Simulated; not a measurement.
# Mn4Gd2, a composed functional: a self-consistent calculation at fixed positions

Program: an electronic-structure code (development build), plane waves with its own PAW datasets. The cell is a known structure type with other elements put in, at an estimated volume. It was generated, and needn't be a real material.

## Input

Lengths are in Å, energies in eV and positions fractional. Keys for the starting density, mixing and convergence are left out.

```yaml
crystal:
  lattice:
    - [0.0, 3.677024, 3.677024]
    - [3.677024, 0.0, 3.677024]
    - [3.677024, 3.677024, 0.0]
  atoms:
    - { symbol: Mn, position: [0.625, 0.625, 0.625] }
    - { symbol: Mn, position: [0.125, 0.625, 0.625] }
    - { symbol: Mn, position: [0.625, 0.625, 0.125] }
    - { symbol: Mn, position: [0.625, 0.125, 0.625] }
    - { symbol: Gd, position: [0.0, 0.0, 0.0] }
    - { symbol: Gd, position: [0.25, 0.25, 0.25] }
kpoints:
  mp_grid: { grid: [3, 3, 3], shift: [0, 0, 0] }
magnetization:
  spin_polarized: false
scf:
  occupations: { method: fermi_dirac }
hamiltonian:
  pseudopotentials: { kind: paw }
  xc: { exchange: pbe, correlation: pbe, exx: { coeff: 0.2 } }
basis:
  ecutwfc: 420
```

## Result

The hybrid ran on the mesh above. Its free energy and density were then corrected to a 4×4×4 mesh, by adding the change that a PBE run showed between the two meshes.

- Free energy: -34230.5908 eV per cell, -5705.0985 eV per atom (its zero depends on the PAW datasets)
- Valence electrons: 96
- Spin: not polarised

Electrons near each atom are the smooth valence density's integral over a sphere (radii in Å: Mn 1.40, Gd 1.40). The spheres may overlap, only waves up to 11 Å⁻¹ are summed, and the values aren't ionic charges.

| Atom | Electrons |
|---|---|
| Mn 1 | 14.63 |
| Mn 2 | 14.63 |
| Mn 3 | 14.63 |
| Mn 4 | 14.63 |
| Gd 5 | 16.02 |
| Gd 6 | 16.02 |

Long-wave Fourier components of the smooth valence density, as its integral over the cell times exp(-iG·r), in electrons:

| h k l | d, Å | Re | Im |
|---|---|---|---|
| 0 1 0 | 4.246 | -4.11 | 4.11 |
| 1 0 0 | 4.246 | -4.11 | 4.11 |
| 0 0 1 | 4.246 | -4.10 | 4.11 |
| 1 1 1 | 4.246 | -4.11 | -4.10 |
| 1 -1 0 | 2.600 | 18.3 | 0.00 |
| 0 1 -1 | 2.600 | 18.4 | 0.00 |
| 1 0 -1 | 2.600 | 18.3 | -0.01 |
| 1 2 1 | 2.600 | 18.3 | 0.01 |
| 2 1 1 | 2.600 | 18.4 | 0.00 |
| 1 1 2 | 2.600 | 18.3 | 0.03 |
| 0 2 1 | 2.217 | 19.2 | 19.3 |
| 1 1 -1 | 2.217 | 19.2 | -19.2 |
| 1 2 0 | 2.217 | 19.3 | 19.2 |
| 1 -1 1 | 2.217 | 19.2 | -19.2 |

This state isn't known to be the ground state.
